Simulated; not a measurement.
# Ir4C4, r2SCAN: a self-consistent calculation at fixed positions

Program: an electronic-structure code (development build), plane waves with its own PAW datasets. The cell is a known structure type with other elements put in, then strained and with its atoms displaced. It was generated, and needn't be a real material.

## Input

Lengths are in Å, energies in eV and positions fractional. Keys for the starting density, mixing and convergence are left out.

```yaml
crystal:
  lattice:
    - [4.890354, 0.026113, -0.045511]
    - [0.029125, 5.334286, -0.007606]
    - [-0.027159, -0.00407, 2.831603]
  atoms:
    - { symbol: Ir, position: [0.004394, 0.216329, 0.24621] }
    - { symbol: Ir, position: [0.950937, 0.813063, 0.711563] }
    - { symbol: Ir, position: [0.463865, 0.710389, 0.77947] }
    - { symbol: Ir, position: [0.474288, 0.312519, 0.276575] }
    - { symbol: C, position: [0.193257, 0.567494, 0.419322] }
    - { symbol: C, position: [0.843561, 0.472109, 0.797747] }
    - { symbol: C, position: [0.247543, 0.058338, 0.867792] }
    - { symbol: C, position: [0.707998, 0.90302, 0.305806] }
kpoints:
  mp_grid: { grid: [4, 4, 6], shift: [0.0, 0.0, 0.0] }
magnetization:
  spin_polarized: false
scf:
  occupations: { method: fermi_dirac }
  lower_state_search: "off"
hamiltonian:
  pseudopotentials: { kind: paw }
  xc: r2scan
basis:
  ecutwfc: 500
```

## Result

- Free energy: -48786.3832 eV per cell, -6098.2979 eV per atom (its zero depends on the PAW datasets)
- Energy extrapolated to zero smearing: -48786.3302 eV per cell
- Valence electrons: 84
- k-points at the start of the run: 52
- Spin: not polarised

Electrons near each atom are the smooth valence density's integral over a sphere (radii in Å: Ir 1.40, C 1.06). The spheres may overlap, only waves up to 11 Å⁻¹ are summed, and the values aren't ionic charges.

| Atom | Electrons |
|---|---|
| Ir 1 | 17.30 |
| Ir 2 | 17.83 |
| Ir 3 | 17.18 |
| Ir 4 | 16.79 |
| C 5 | 4.45 |
| C 6 | 4.08 |
| C 7 | 4.36 |
| C 8 | 4.54 |

Long-wave Fourier components of the smooth valence density, as its integral over the cell times exp(-iG·r), in electrons:

| h k l | d, Å | Re | Im |
|---|---|---|---|
| 0 1 0 | 5.334 | -0.95 | 1.31 |
| 1 0 0 | 4.889 | 1.92 | -1.96 |
| 1 1 0 | 3.624 | 7.14 | 0.57 |
| 1 -1 0 | 3.585 | 14.7 | 4.15 |
| 0 0 1 | 2.831 | -2.40 | 0.22 |
| 0 2 0 | 2.667 | -22.7 | 4.39 |
| 0 1 -1 | 2.504 | 29.2 | -2.35 |
| 0 1 1 | 2.498 | -27.1 | 0.41 |
| 1 0 -1 | 2.470 | -0.41 | -1.23 |
| 2 0 0 | 2.445 | 23.5 | 9.72 |
| 1 0 1 | 2.430 | -3.10 | -0.02 |
| 1 2 0 | 2.352 | -5.10 | 0.20 |
| 1 -2 0 | 2.331 | 6.66 | 0.79 |
| 1 1 -1 | 2.248 | -3.36 | -8.31 |

This state isn't known to be the ground state.
